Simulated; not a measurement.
# K2O4Cr2, r2SCAN: a self-consistent calculation at fixed positions

Program: an electronic-structure code (development build), plane waves with its own PAW datasets. The cell matches entry 1534559 of the Crystallography Open Database, at 1.041 times its volume per atom.

## Input

Lengths are in Å, energies in eV and positions fractional. Keys for the starting density, mixing and convergence are left out.

```yaml
crystal:
  lattice:
    - [0.0, 1.7815558, 12.09071861]
    - [-1.54286625, -0.8907779, 12.09071861]
    - [1.54286625, -0.8907779, 12.09071861]
  atoms:
    - { symbol: K, position: [0.0, 0.0, 0.0] }
    - { symbol: K, position: [0.5, 0.5, 0.5] }
    - { symbol: O, position: [0.11205, 0.11205, 0.11205] }
    - { symbol: O, position: [0.61205, 0.61205, 0.61205] }
    - { symbol: O, position: [0.38795, 0.38795, 0.38795] }
    - { symbol: O, position: [0.88795, 0.88795, 0.88795] }
    - { symbol: Cr, position: [0.25, 0.25, 0.25], spin: 3.0 }
    - { symbol: Cr, position: [0.75, 0.75, 0.75], spin: -3.0 }
kpoints:
  mp_grid: { grid: [7, 7, 7], shift: [0.5, 0.5, 0.5] }
magnetization:
  spin_polarized: true
scf:
  occupations: { method: gaussian, width: 0.1151 }
hamiltonian:
  pseudopotentials: { kind: paw }
  xc: r2scan
basis:
  ecutwfc: 500
```

## Result

- Free energy: -12131.4049 eV per cell, -1516.4256 eV per atom (its zero depends on the PAW datasets)
- Energy extrapolated to zero smearing: -12131.4049 eV per cell
- Valence electrons: 70
- k-points at the start of the run: 44
- Spin: collinear
- Total spin moment of the cell: about 0.0 μB

Electrons near each atom are the smooth valence density's integral over a sphere (radii in Å: K 1.40, O 0.95, Cr 1.40). The spheres may overlap, only waves up to 11 Å⁻¹ are summed, and the values aren't ionic charges. The spin moments are the program's own, from other spheres that don't overlap.

| Atom | Electrons | Spin moment, μB |
|---|---|---|
| K 1 | 7.96 | 0.00 |
| K 2 | 7.96 | 0.00 |
| O 3 | 5.72 | -0.01 |
| O 4 | 5.72 | 0.01 |
| O 5 | 5.72 | -0.01 |
| O 6 | 5.72 | 0.01 |
| Cr 7 | 13.61 | 2.52 |
| Cr 8 | 13.61 | -2.52 |

Long-wave Fourier components of the smooth valence density, as its integral over the cell times exp(-iG·r), in electrons:

| h k l | d, Å | Re | Im |
|---|---|---|---|
| 2 2 2 | 6.045 | -20.4 | 0.00 |
| 4 4 4 | 3.023 | 18.3 | 0.00 |
| 0 1 1 | 2.644 | -5.42 | 0.00 |
| 1 0 1 | 2.644 | -5.42 | 0.00 |
| 1 1 0 | 2.644 | -5.42 | 0.00 |
| 2 1 1 | 2.563 | 9.89 | 0.00 |
| 1 1 2 | 2.563 | 9.89 | 0.00 |
| 1 2 1 | 2.563 | 9.89 | 0.00 |
| 2 3 3 | 2.302 | 34.3 | 0.00 |
| 3 2 3 | 2.302 | 34.3 | 0.00 |
| 3 3 2 | 2.302 | 34.3 | 0.00 |
| 3 3 4 | 2.151 | 2.01 | 0.00 |
| 4 3 3 | 2.151 | 2.01 | 0.00 |
| 3 4 3 | 2.151 | 2.01 | 0.00 |

This state isn't known to be the ground state.
